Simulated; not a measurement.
# Li2Br4, revPBE: a self-consistent calculation at fixed positions

Program: an electronic-structure code (development build), plane waves with its own PAW datasets. The cell is a known structure type with other elements put in, at an estimated volume. It was generated, and needn't be a real material.

## Input

Lengths are in Å, energies in eV and positions fractional. Keys for the starting density, mixing and convergence are left out.

```yaml
crystal:
  lattice:
    - [6.367837, 0.0, 0.0]
    - [0.0, 6.655974, 0.0]
    - [0.0, 0.0, 4.197202]
  atoms:
    - { symbol: Li, position: [0.0, 0.0, 0.0] }
    - { symbol: Li, position: [0.5, 0.5, 0.5] }
    - { symbol: Br, position: [0.2636, 0.3417, 0.0] }
    - { symbol: Br, position: [0.7364, 0.6583, 0.0] }
    - { symbol: Br, position: [0.7636, 0.1583, 0.5] }
    - { symbol: Br, position: [0.2364, 0.8417, 0.5] }
kpoints:
  mp_grid: { grid: [3, 3, 4], shift: [0.0, 0.0, 0.5] }
magnetization:
  spin_polarized: false
scf:
  occupations: { method: gaussian, width: 0.2826 }
  lower_state_search: "off"
hamiltonian:
  pseudopotentials: { kind: paw }
  xc: revpbe
basis:
  ecutwfc: 420
```

## Result

- Free energy: -11565.7233 eV per cell, -1927.6206 eV per atom (its zero depends on the PAW datasets)
- Energy extrapolated to zero smearing: -11565.5209 eV per cell
- Valence electrons: 34
- k-points at the start of the run: 8
- Spin: not polarised

Electrons near each atom are the smooth valence density's integral over a sphere (radii in Å: Li 1.40, Br 1.40). The spheres may overlap, only waves up to 11 Å⁻¹ are summed, and the values aren't ionic charges.

| Atom | Electrons |
|---|---|
| Li 1 | 2.44 |
| Li 2 | 2.44 |
| Br 3 | 5.92 |
| Br 4 | 5.92 |
| Br 5 | 5.92 |
| Br 6 | 5.92 |

Long-wave Fourier components of the smooth valence density, as its integral over the cell times exp(-iG·r), in electrons:

| h k l | d, Å | Re | Im |
|---|---|---|---|
| 1 1 0 | 4.601 | 5.23 | 0.00 |
| 1 -1 0 | 4.601 | 5.23 | 0.00 |
| 0 1 1 | 3.550 | -4.16 | 0.00 |
| 0 1 -1 | 3.550 | -4.16 | 0.00 |
| 1 0 1 | 3.504 | 2.57 | 0.00 |
| 1 0 -1 | 3.504 | 2.57 | 0.00 |
| 0 2 0 | 3.328 | -1.71 | 0.00 |
| 2 0 0 | 3.184 | -8.71 | 0.00 |
| 1 1 1 | 3.101 | -9.99 | 0.00 |
| 1 1 -1 | 3.101 | -9.99 | 0.00 |
| 1 -1 1 | 3.101 | 9.99 | 0.00 |
| 1 -1 -1 | 3.101 | 9.99 | 0.00 |
| 1 2 0 | 2.950 | 10.0 | 0.00 |
| 1 -2 0 | 2.950 | -10.0 | 0.00 |

This state isn't known to be the ground state.
